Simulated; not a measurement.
# CB12, a composed functional: a self-consistent calculation at fixed positions

Program: an electronic-structure code (development build), plane waves with its own PAW datasets. The cell is a known structure type with other elements put in, then strained and with its atoms displaced. It was generated, and needn't be a real material.

## Input

Lengths are in Å, energies in eV and positions fractional. Keys for the starting density, mixing and convergence are left out.

```yaml
crystal:
  lattice:
    - [0.00208, 3.421511, 3.409342]
    - [3.381464, 0.011508, 3.399915]
    - [3.383255, 3.413875, 0.009716]
  atoms:
    - { symbol: C, position: [0.990497, 0.006302, 0.012371] }
    - { symbol: B, position: [0.849473, 0.506223, 0.490204] }
    - { symbol: B, position: [0.835599, 0.509509, 0.152183] }
    - { symbol: B, position: [0.516789, 0.836185, 0.150412] }
    - { symbol: B, position: [0.515389, 0.811908, 0.512977] }
    - { symbol: B, position: [0.15928, 0.490527, 0.508401] }
    - { symbol: B, position: [0.495058, 0.142788, 0.501347] }
    - { symbol: B, position: [0.5043, 0.139545, 0.833958] }
    - { symbol: B, position: [0.191274, 0.48492, 0.842047] }
    - { symbol: B, position: [0.166803, 0.836129, 0.492856] }
    - { symbol: B, position: [0.496365, 0.500576, 0.836571] }
    - { symbol: B, position: [0.494717, 0.505177, 0.154758] }
    - { symbol: B, position: [0.842109, 0.157544, 0.493344] }
kpoints:
  mp_grid: { grid: [5, 5, 5], shift: [0.0, 0.0, 0.5] }
magnetization:
  spin_polarized: false
scf:
  occupations: { method: cold, width: 0.0181 }
  lower_state_search: "off"
hamiltonian:
  pseudopotentials: { kind: paw }
  xc: { exchange: b88, correlation: lyp }
basis:
  ecutwfc: 420
```

## Result

- Free energy: -2112.1643 eV per cell, -162.4742 eV per atom (its zero depends on the PAW datasets)
- Energy extrapolated to zero smearing: -2112.1644 eV per cell
- Valence electrons: 40
- k-points at the start of the run: 63
- Spin: not polarised

Electrons near each atom are the smooth valence density's integral over a sphere (radii in Å: C 1.06, B 1.15). The spheres may overlap, only waves up to 11 Å⁻¹ are summed, and the values aren't ionic charges.

| Atom | Electrons |
|---|---|
| C 1 | 3.09 |
| B 2 | 4.19 |
| B 3 | 4.11 |
| B 4 | 4.24 |
| B 5 | 4.36 |
| B 6 | 4.14 |
| B 7 | 4.07 |
| B 8 | 4.21 |
| B 9 | 4.22 |
| B 10 | 4.02 |
| B 11 | 4.32 |
| B 12 | 4.05 |
| B 13 | 4.02 |

Long-wave Fourier components of the smooth valence density, as its integral over the cell times exp(-iG·r), in electrons:

| h k l | d, Å | Re | Im |
|---|---|---|---|
| 1 1 1 | 3.932 | -2.46 | -0.08 |
| 1 0 0 | 3.929 | -3.09 | 0.15 |
| 0 0 1 | 3.917 | -2.58 | 0.02 |
| 0 1 0 | 3.914 | -2.72 | 0.40 |
| 1 0 1 | 3.412 | 1.91 | -0.64 |
| 1 1 0 | 3.400 | 1.33 | -0.04 |
| 0 1 1 | 3.381 | 1.94 | -0.20 |
| 2 1 1 | 2.415 | -1.37 | -0.04 |
| 1 1 2 | 2.403 | -1.86 | -0.15 |
| 0 1 -1 | 2.401 | -1.57 | -0.05 |
| 1 -1 0 | 2.400 | -1.09 | 0.81 |
| 1 2 1 | 2.397 | -1.87 | -0.63 |
| 1 0 -1 | 2.397 | -1.96 | 0.60 |
| 2 1 2 | 2.059 | 3.28 | 0.18 |

This state isn't known to be the ground state.
